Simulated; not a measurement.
# Zr, PBE: a self-consistent calculation at fixed positions

Program: an electronic-structure code (development build), plane waves with its own PAW datasets. The system is an isolated atom, molecule or cluster in a periodic box.

## Input

Lengths are in Å, energies in eV and positions fractional. Keys for the starting density, mixing and convergence are left out.

```yaml
crystal:
  lattice:
    - [8.603365, 0.0, 0.0]
    - [0.0, 8.603365, 0.0]
    - [0.0, 0.0, 8.603365]
  atoms:
    - { symbol: Zr, position: [0.5, 0.5, 0.5], spin: 2.0 }
kpoints:
  mp_grid: { grid: [1, 1, 1], shift: [0.0, 0.0, 0.0] }
magnetization:
  spin_polarized: true
scf:
  occupations: { method: fermi_dirac }
hamiltonian:
  pseudopotentials: { kind: paw }
  xc: pbe
basis:
  ecutwfc: 420
```

## Result

- Free energy: -4177.7511 eV per cell, -4177.7511 eV per atom (its zero depends on the PAW datasets)
- Energy extrapolated to zero smearing: -4177.6641 eV per cell
- Valence electrons: 12
- k-points at the start of the run: 1 (the crystal's symmetry wasn't imposed)
- Spin: collinear
- Total spin moment of the cell: about 3.4 μB

Electrons near each atom are the smooth valence density's integral over a sphere (radii in Å: Zr 1.40). The spheres may overlap, only waves up to 11 Å⁻¹ are summed, and the values aren't ionic charges. The spin moments are the program's own, from other spheres that don't overlap.

| Atom | Electrons | Spin moment, μB |
|---|---|---|
| Zr 1 | 9.90 | 3.40 |

Long-wave Fourier components of the smooth valence density, as its integral over the cell times exp(-iG·r), in electrons:

| h k l | d, Å | Re | Im |
|---|---|---|---|
| 0 0 1 | 8.603 | -10.7 | 0.00 |
| 0 1 0 | 8.603 | -10.7 | 0.00 |
| 1 0 0 | 8.603 | -10.7 | 0.00 |
| 0 1 1 | 6.083 | 9.67 | 0.00 |
| 0 1 -1 | 6.083 | 9.69 | 0.00 |
| 1 0 1 | 6.083 | 9.67 | 0.00 |
| 1 0 -1 | 6.083 | 9.69 | 0.00 |
| 1 1 0 | 6.083 | 9.67 | 0.00 |
| 1 -1 0 | 6.083 | 9.69 | 0.00 |
| 1 1 1 | 4.967 | -8.87 | 0.00 |
| 1 1 -1 | 4.967 | -8.82 | 0.00 |
| 1 -1 1 | 4.967 | -8.82 | 0.00 |
| 1 -1 -1 | 4.967 | -8.82 | 0.00 |
| 0 0 2 | 4.302 | 8.20 | 0.00 |

This state isn't known to be the ground state.
